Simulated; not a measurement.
# Rh4Ge4, r2SCAN: a self-consistent calculation at fixed positions

Program: an electronic-structure code (development build), plane waves with its own PAW datasets. The cell is a known structure type with other elements put in, then strained and with its atoms displaced. It was generated, and needn't be a real material.

## Input

Lengths are in Å, energies in eV and positions fractional. Keys for the starting density, mixing and convergence are left out.

```yaml
crystal:
  lattice:
    - [6.298248, 0.035699, -0.016982]
    - [0.031891, 5.548526, -0.036822]
    - [-0.009436, -0.022903, 3.35819]
  atoms:
    - { symbol: Rh, position: [0.205933, 0.015655, 0.238736] }
    - { symbol: Rh, position: [0.815961, 0.015953, 0.763872] }
    - { symbol: Rh, position: [0.691813, 0.483287, 0.743734] }
    - { symbol: Rh, position: [0.299272, 0.517007, 0.263282] }
    - { symbol: Ge, position: [0.611731, 0.178286, 0.251986] }
    - { symbol: Ge, position: [0.414296, 0.815104, 0.718281] }
    - { symbol: Ge, position: [0.087426, 0.318377, 0.753962] }
    - { symbol: Ge, position: [0.91764, 0.689772, 0.215676] }
kpoints:
  mp_grid: { grid: [3, 3, 5], shift: [0.5, 0.5, 0.5] }
magnetization:
  spin_polarized: false
scf:
  occupations: { method: fermi_dirac }
  lower_state_search: "off"
hamiltonian:
  pseudopotentials: { kind: paw }
  xc: r2scan
basis:
  ecutwfc: 500
```

## Result

- Free energy: -42876.2096 eV per cell, -5359.5262 eV per atom (its zero depends on the PAW datasets)
- Energy extrapolated to zero smearing: -42876.1488 eV per cell
- Valence electrons: 124
- k-points at the start of the run: 23
- Spin: not polarised

Electrons near each atom are the smooth valence density's integral over a sphere (radii in Å: Rh 1.40, Ge 1.40). The spheres may overlap, only waves up to 11 Å⁻¹ are summed, and the values aren't ionic charges.

| Atom | Electrons |
|---|---|
| Rh 1 | 16.64 |
| Rh 2 | 16.74 |
| Rh 3 | 16.64 |
| Rh 4 | 16.61 |
| Ge 5 | 13.53 |
| Ge 6 | 13.40 |
| Ge 7 | 13.44 |
| Ge 8 | 13.26 |

Long-wave Fourier components of the smooth valence density, as its integral over the cell times exp(-iG·r), in electrons:

| h k l | d, Å | Re | Im |
|---|---|---|---|
| 1 0 0 | 6.298 | 1.47 | 0.33 |
| 0 1 0 | 5.548 | 0.60 | -2.45 |
| 1 1 0 | 4.187 | 6.39 | -0.70 |
| 1 -1 0 | 4.140 | -1.55 | 2.47 |
| 0 0 1 | 3.358 | 0.70 | 0.07 |
| 2 0 0 | 3.149 | -18.7 | 0.01 |
| 1 0 -1 | 2.970 | 24.0 | 2.32 |
| 1 0 1 | 2.957 | -14.5 | 2.48 |
| 0 1 -1 | 2.890 | -1.12 | 0.83 |
| 0 1 1 | 2.856 | 3.66 | -1.15 |
| 0 2 0 | 2.774 | 14.5 | -3.89 |
| 2 1 0 | 2.752 | -32.1 | 7.34 |
| 2 -1 0 | 2.725 | 30.4 | -1.85 |
| 1 1 -1 | 2.637 | -29.2 | 0.61 |

This state isn't known to be the ground state.
